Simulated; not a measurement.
# Ba3Cu2W2O12, PBE +U: a self-consistent calculation at fixed positions

Program: an electronic-structure code (development build), plane waves with its own PAW datasets. The cell is a crystal's, with a point defect. It was generated, and needn't be a real material.

## Input

Lengths are in Å, energies in eV and positions fractional. Keys for the starting density, mixing and convergence are left out.

```yaml
crystal:
  lattice:
    - [-2.742605, 2.746757, 4.270805]
    - [5.444491, -0.001771, -0.025093]
    - [2.739063, 8.17429, -4.230576]
  atoms:
    - { symbol: Ba, position: [0.125413, 0.255643, 0.625968] }
    - { symbol: Ba, position: [0.384614, 0.762907, 0.875058] }
    - { symbol: Ba, position: [0.869265, 0.746709, 0.373294] }
    - { symbol: Cu, position: [0.993413, 0.992474, 0.993752], spin: 1.0 }
    - { symbol: Cu, position: [0.492544, 0.991329, 0.496145], spin: -1.0 }
    - { symbol: W, position: [0.236108, 0.491045, 0.247933], spin: 1.0 }
    - { symbol: W, position: [0.756367, 0.504384, 0.743211], spin: -1.0 }
    - { symbol: O, position: [0.115337, 0.265558, 0.112973] }
    - { symbol: O, position: [0.620482, 0.271313, 0.621114] }
    - { symbol: O, position: [0.135405, 0.751925, 0.137076] }
    - { symbol: O, position: [0.63814, 0.771514, 0.632949] }
    - { symbol: O, position: [0.382816, 0.731904, 0.38179] }
    - { symbol: O, position: [0.879563, 0.724001, 0.881886] }
    - { symbol: O, position: [0.367532, 0.248252, 0.360532] }
    - { symbol: O, position: [0.858526, 0.234218, 0.861255] }
    - { symbol: O, position: [0.427222, 0.283733, 0.861521] }
    - { symbol: O, position: [0.914553, 0.27324, 0.360807] }
    - { symbol: O, position: [0.079889, 0.716652, 0.637591] }
    - { symbol: O, position: [0.574649, 0.706013, 0.138943] }
kpoints:
  mp_grid: { grid: [4, 4, 2], shift: [0.0, 0.5, 0.0] }
magnetization:
  spin_polarized: true
scf:
  occupations: { method: fermi_dirac, width: 0.0598 }
hamiltonian:
  pseudopotentials: { kind: paw }
  xc: pbe
  hubbard:
    sites: [{ species: Cu, l: d, u_eff: 2.31 }]
    projectors: all-electron-ortho-atomic
basis:
  ecutwfc: 420
```

## Result

- Free energy: -58682.4722 eV per cell, -3088.5512 eV per atom (its zero depends on the PAW datasets)
- Energy extrapolated to zero smearing: -58682.4144 eV per cell
- Valence electrons: 168
- k-points at the start of the run: 16
- Spin: collinear
- Total spin moment of the cell: about 1.8 μB

Electrons near each atom are the smooth valence density's integral over a sphere (radii in Å: Ba 1.40, Cu 1.40, W 1.40, O 0.95). The spheres may overlap, only waves up to 11 Å⁻¹ are summed, and the values aren't ionic charges. The spin moments are the program's own, from other spheres that don't overlap.

| Atom | Electrons | Spin moment, μB |
|---|---|---|
| Ba 1 | 7.45 | 0.00 |
| Ba 2 | 7.43 | 0.00 |
| Ba 3 | 7.42 | 0.00 |
| Cu 4 | 18.84 | 0.70 |
| Cu 5 | 18.95 | -0.46 |
| W 6 | 13.89 | -0.03 |
| W 7 | 13.98 | 0.00 |
| O 8 | 5.66 | 0.30 |
| O 9 | 5.79 | -0.02 |
| O 10 | 5.72 | 0.21 |
| O 11 | 5.75 | -0.02 |
| O 12 | 5.71 | 0.03 |
| O 13 | 5.72 | 0.14 |
| O 14 | 5.72 | 0.07 |
| O 15 | 5.75 | 0.12 |
| O 16 | 5.70 | 0.12 |
| O 17 | 5.75 | 0.08 |
| O 18 | 5.81 | 0.04 |
| O 19 | 5.62 | 0.40 |

Long-wave Fourier components of the smooth valence density, as its integral over the cell times exp(-iG·r), in electrons:

| h k l | d, Å | Re | Im |
|---|---|---|---|
| 0 0 1 | 9.156 | -6.28 | 6.40 |
| 1 0 0 | 5.043 | 4.99 | -3.46 |
| 1 -1 0 | 4.699 | 3.33 | 4.68 |
| 0 1 1 | 4.676 | 3.92 | 4.79 |
| 1 0 1 | 4.609 | 7.12 | -4.55 |
| 1 -1 -1 | 4.603 | 8.26 | 5.11 |
| 0 0 2 | 4.578 | 7.92 | 7.00 |
| 0 1 0 | 4.565 | 7.33 | 7.07 |
| 1 0 -1 | 4.248 | 57.1 | 0.17 |
| 1 -1 1 | 3.857 | 54.2 | 0.00 |
| 0 1 2 | 3.854 | 53.9 | 5.99 |
| 1 -1 -2 | 3.702 | -2.48 | 3.09 |
| 0 1 -1 | 3.673 | -2.73 | 1.86 |
| 1 0 2 | 3.565 | -4.39 | -3.93 |

This state isn't known to be the ground state.
